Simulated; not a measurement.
# Ba2Pt2O6, r2SCAN0: a self-consistent calculation at fixed positions

Program: an electronic-structure code (development build), plane waves with its own PAW datasets. The cell is a known structure type with other elements put in, at an estimated volume. It was generated, and needn't be a real material.

## Input

Lengths are in Å, energies in eV and positions fractional. Keys for the starting density, mixing and convergence are left out.

```yaml
crystal:
  lattice:
    - [3.333709, 0.0, 0.0]
    - [1.666855, -5.289339, 0.0]
    - [0.0, 0.0, -7.838805]
  atoms:
    - { symbol: Ba, position: [0.25, 0.5, 0.75] }
    - { symbol: Ba, position: [0.75, 0.5, 0.25] }
    - { symbol: Pt, position: [0.0, 0.0, 0.0] }
    - { symbol: Pt, position: [0.0, 0.0, 0.5] }
    - { symbol: O, position: [0.9253, 0.1494, 0.75] }
    - { symbol: O, position: [0.0747, 0.8506, 0.25] }
    - { symbol: O, position: [0.623, 0.754, 0.9549] }
    - { symbol: O, position: [0.377, 0.246, 0.4549] }
    - { symbol: O, position: [0.377, 0.246, 0.0451] }
    - { symbol: O, position: [0.623, 0.754, 0.5451] }
kpoints:
  mp_grid: { grid: [4, 2, 2], shift: [0, 0, 0] }
magnetization:
  spin_polarized: false
scf:
  occupations: { method: fermi_dirac }
hamiltonian:
  pseudopotentials: { kind: paw }
  xc: r2scan0
basis:
  ecutwfc: 500
```

## Result

The hybrid ran on the mesh above. Its free energy and density were then corrected to a 6×4×3 mesh, by adding the change that an r2SCAN run showed between the two meshes.

- Free energy: -40403.6339 eV per cell, -4040.3634 eV per atom (its zero depends on the PAW datasets)
- Valence electrons: 92
- k-points at the start of the run: 12
- Spin: not polarised

Electrons near each atom are the smooth valence density's integral over a sphere (radii in Å: Ba 1.40, Pt 1.40, O 0.95). The spheres may overlap, only waves up to 11 Å⁻¹ are summed, and the values aren't ionic charges.

| Atom | Electrons |
|---|---|
| Ba 1 | 7.49 |
| Ba 2 | 7.49 |
| Pt 3 | 16.87 |
| Pt 4 | 16.87 |
| O 5 | 5.68 |
| O 6 | 5.68 |
| O 7 | 5.64 |
| O 8 | 5.64 |
| O 9 | 5.64 |
| O 10 | 5.64 |

Long-wave Fourier components of the smooth valence density, as the integral over the cell of the density times exp(-iG·r), in electrons:

| h k l | d, Å | Re | Im |
|---|---|---|---|
| 0 1 0 | 5.289 | 23.3 | 0.00 |
| 0 1 1 | 4.385 | 2.63 | 0.00 |
| 0 1 -1 | 4.385 | -2.63 | 0.00 |
| 0 0 2 | 3.919 | 22.4 | 0.00 |
| 1 0 0 | 3.180 | 17.2 | 0.00 |
| 1 1 0 | 3.180 | 17.2 | 0.00 |
| 0 1 2 | 3.149 | 24.5 | 0.00 |
| 0 1 -2 | 3.149 | 24.5 | 0.00 |
| 1 0 1 | 2.946 | -0.81 | 0.00 |
| 1 0 -1 | 2.946 | 0.81 | 0.00 |
| 1 1 1 | 2.946 | 0.80 | 0.00 |
| 1 1 -1 | 2.946 | -0.80 | 0.00 |
| 0 2 0 | 2.645 | 5.06 | 0.00 |
| 0 2 1 | 2.506 | 7.22 | 0.00 |

This state isn't known to be the ground state.
